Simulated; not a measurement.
# Ge3Lu, r2SCAN: a self-consistent calculation at fixed positions

Program: an electronic-structure code (development build), plane waves with its own PAW datasets. The cell is a crystal's, with a point defect. It was generated, and needn't be a real material.

## Input

Lengths are in Å, energies in eV and positions fractional. Keys for the starting density, mixing and convergence are left out.

```yaml
crystal:
  lattice:
    - [4.258738, 0.019973, 0.053763]
    - [0.019973, 4.183341, -0.101997]
    - [0.053763, -0.101997, 4.038139]
  atoms:
    - { symbol: Ge, position: [0.002626, 0.978677, 0.989442] }
    - { symbol: Lu, position: [0.98173, 0.493859, 0.495343] }
    - { symbol: Ge, position: [0.495565, 0.000481, 0.499192] }
    - { symbol: Ge, position: [0.513051, 0.523917, 5.8e-05] }
kpoints:
  mp_grid: { grid: [4, 4, 5], shift: [0.0, 0.5, 0.5] }
magnetization:
  spin_polarized: false
scf:
  occupations: { method: fermi_dirac }
  lower_state_search: "off"
hamiltonian:
  pseudopotentials: { kind: paw }
  xc: r2scan
basis:
  ecutwfc: 500
```

## Result

- Free energy: -27653.3158 eV per cell, -6913.3290 eV per atom (its zero depends on the PAW datasets)
- Energy extrapolated to zero smearing: -27653.2920 eV per cell
- Valence electrons: 67
- k-points at the start of the run: 40
- Spin: not polarised

Electrons near each atom are the smooth valence density's integral over a sphere (radii in Å: Ge 1.40, Lu 1.40). The spheres may overlap, only waves up to 11 Å⁻¹ are summed, and the values aren't ionic charges.

| Atom | Electrons |
|---|---|
| Ge 1 | 12.97 |
| Lu 2 | 22.99 |
| Ge 3 | 12.93 |
| Ge 4 | 12.99 |

Long-wave Fourier components of the smooth valence density, as its integral over the cell times exp(-iG·r), in electrons:

| h k l | d, Å | Re | Im |
|---|---|---|---|
| 1 0 0 | 4.258 | 8.80 | 2.77 |
| 0 1 0 | 4.179 | -8.78 | 2.38 |
| 0 0 1 | 4.033 | -8.69 | 0.10 |
| 1 1 0 | 2.998 | -7.57 | -3.96 |
| 0 1 -1 | 2.977 | 7.52 | 2.32 |
| 1 0 1 | 2.967 | -7.23 | -0.87 |
| 1 -1 0 | 2.967 | -7.46 | -2.41 |
| 1 0 -1 | 2.890 | -7.19 | -1.25 |
| 0 1 1 | 2.833 | 6.99 | 4.35 |
| 1 -1 1 | 2.454 | 40.4 | 1.76 |
| 1 1 -1 | 2.426 | 39.9 | 0.51 |
| 1 1 1 | 2.387 | 39.1 | 2.52 |
| 1 -1 -1 | 2.331 | 38.7 | -0.31 |
| 2 0 0 | 2.129 | 35.8 | 1.95 |

This state isn't known to be the ground state.
